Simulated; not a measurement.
# K2Cl2O4, a composed functional: a self-consistent calculation at fixed positions

Program: an electronic-structure code (development build), plane waves with its own PAW datasets. The cell is strained, with displaced atoms. It was generated, and needn't be a real material.

## Input

Lengths are in Å, energies in eV and positions fractional. Keys for the starting density, mixing and convergence are left out.

```yaml
crystal:
  lattice:
    - [3.138513, 3.218942, -0.007511]
    - [3.155198, -3.235012, -0.023682]
    - [0.037442, -0.018695, -7.455501]
  atoms:
    - { symbol: K, position: [0.971462, 0.994752, 0.000711] }
    - { symbol: K, position: [0.995019, 0.031608, 0.490608] }
    - { symbol: Cl, position: [0.434795, 0.536107, 0.745068] }
    - { symbol: Cl, position: [0.527766, 0.522404, 0.253832] }
    - { symbol: O, position: [0.133556, 0.468513, 0.739818] }
    - { symbol: O, position: [0.889349, 0.550419, 0.261831] }
    - { symbol: O, position: [0.464499, 0.09702, 0.257885] }
    - { symbol: O, position: [0.525961, 0.861892, 0.772597] }
kpoints:
  mp_grid: { grid: [2, 2, 1], shift: [0, 0, 0] }
magnetization:
  spin_polarized: false
scf:
  occupations: { method: fermi_dirac }
hamiltonian:
  pseudopotentials: { kind: paw }
  xc:
    exchange: pbe
    correlation: pbe
    exx: { coeff: 0.238, omega: 0.261 }
basis:
  ecutwfc: 420
```

## Result

The hybrid ran on the mesh above. Its free energy and density were then corrected to a 4×4×3 mesh, by adding the change that a PBE run showed between the two meshes.

- Free energy: -7499.1224 eV per cell, -937.3903 eV per atom (its zero depends on the PAW datasets)
- Valence electrons: 56
- k-points at the start of the run: 4
- Spin: not polarised

Electrons near each atom are the smooth valence density's integral over a sphere (radii in Å: K 1.40, Cl 1.28, O 0.95). The spheres may overlap, only waves up to 11 Å⁻¹ are summed, and the values aren't ionic charges.

| Atom | Electrons |
|---|---|
| K 1 | 7.82 |
| K 2 | 7.83 |
| Cl 3 | 8.41 |
| Cl 4 | 6.53 |
| O 5 | 6.13 |
| O 6 | 5.68 |
| O 7 | 5.44 |
| O 8 | 5.85 |

Long-wave Fourier components of the smooth valence density, as its integral over the cell times exp(-iG·r), in electrons:

| h k l | d, Å | Re | Im |
|---|---|---|---|
| 0 0 1 | 7.455 | -0.59 | -0.53 |
| 0 1 0 | 4.517 | 1.14 | 2.24 |
| 1 0 0 | 4.494 | 0.95 | -0.49 |
| 0 1 1 | 3.882 | -3.24 | 0.53 |
| 1 0 1 | 3.855 | 6.57 | 0.39 |
| 0 1 -1 | 3.845 | 5.88 | 3.46 |
| 1 0 -1 | 3.843 | -8.27 | 1.80 |
| 0 0 2 | 3.728 | -16.0 | 2.59 |
| 1 -1 0 | 3.227 | 6.79 | 4.57 |
| 1 1 0 | 3.147 | 1.31 | -0.42 |
| 1 -1 -1 | 2.967 | 16.4 | 0.36 |
| 1 -1 1 | 2.956 | -16.3 | 0.14 |
| 1 1 1 | 2.909 | -1.29 | 2.32 |
| 0 1 2 | 2.890 | 16.8 | -1.39 |

This state isn't known to be the ground state.
